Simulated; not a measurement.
# O6Cu3LuK2, a composed functional: a self-consistent calculation at fixed positions

Program: an electronic-structure code (development build), plane waves with its own PAW datasets. The cell is a known structure type with other elements put in, then strained and with its atoms displaced. It was generated, and needn't be a real material.

## Input

Lengths are in Å, energies in eV and positions fractional. Keys for the starting density, mixing and convergence are left out.

```yaml
crystal:
  lattice:
    - [3.786575, 0.021005, 0.01628]
    - [0.021005, 3.752692, 0.002268]
    - [0.050202, 0.006993, 11.783209]
  atoms:
    - { symbol: O, position: [0.013267, 0.000679, 0.152716] }
    - { symbol: O, position: [0.015735, 0.99402, 0.846907] }
    - { symbol: Cu, position: [0.000742, 0.024931, 0.35903] }
    - { symbol: Cu, position: [0.003591, 0.013914, 0.63255] }
    - { symbol: Lu, position: [0.490764, 0.49375, 0.497994] }
    - { symbol: K, position: [0.495598, 0.508857, 0.195085] }
    - { symbol: K, position: [0.48421, 0.499729, 0.812088] }
    - { symbol: Cu, position: [0.018494, 0.005527, 0.000465] }
    - { symbol: O, position: [0.998695, 0.49473, 0.3777] }
    - { symbol: O, position: [0.493421, 0.022725, 0.381309] }
    - { symbol: O, position: [0.015333, 0.506007, 0.619109] }
    - { symbol: O, position: [0.490872, 0.011991, 0.616969] }
kpoints:
  mp_grid: { grid: [5, 5, 2], shift: [0.0, 0.5, 0.0] }
magnetization:
  spin_polarized: false
scf:
  occupations: { method: fermi_dirac }
  lower_state_search: "off"
hamiltonian:
  pseudopotentials: { kind: paw }
  xc: { exchange: r2scan, correlation: pbesol }
basis:
  ecutwfc: 500
```

## Result

- Free energy: -41176.6998 eV per cell, -3431.3916 eV per atom (its zero depends on the PAW datasets)
- Energy extrapolated to zero smearing: -41176.5567 eV per cell
- Valence electrons: 136
- k-points at the start of the run: 26
- Spin: not polarised

Electrons near each atom are the smooth valence density's integral over a sphere (radii in Å: O 0.95, Cu 1.40, Lu 1.40, K 1.40). The spheres may overlap, only waves up to 11 Å⁻¹ are summed, and the values aren't ionic charges.

| Atom | Electrons |
|---|---|
| O 1 | 5.59 |
| O 2 | 5.58 |
| Cu 3 | 19.43 |
| Cu 4 | 19.39 |
| Lu 5 | 23.04 |
| K 6 | 7.88 |
| K 7 | 7.86 |
| Cu 8 | 19.06 |
| O 9 | 5.78 |
| O 10 | 5.76 |
| O 11 | 5.76 |
| O 12 | 5.76 |

Long-wave Fourier components of the smooth valence density, as its integral over the cell times exp(-iG·r), in electrons:

| h k l | d, Å | Re | Im |
|---|---|---|---|
| 0 0 1 | 11.783 | -34.2 | -1.26 |
| 0 0 2 | 5.891 | 20.9 | 0.69 |
| 0 0 3 | 3.928 | 14.9 | 2.26 |
| 1 0 0 | 3.786 | 25.9 | -6.03 |
| 0 1 0 | 3.752 | 25.7 | -5.71 |
| 1 0 1 | 3.614 | 16.9 | -0.81 |
| 1 0 -1 | 3.596 | 14.7 | -0.26 |
| 0 1 1 | 3.577 | 14.6 | 3.53 |
| 0 1 -1 | 3.574 | 17.0 | 3.71 |
| 1 0 2 | 3.198 | -3.45 | -3.10 |
| 1 0 -2 | 3.173 | -2.49 | -0.91 |
| 0 1 2 | 3.167 | -0.52 | -2.28 |
| 0 1 -2 | 3.163 | -3.82 | 0.30 |
| 0 0 4 | 2.946 | -19.4 | -2.86 |

This state isn't known to be the ground state.
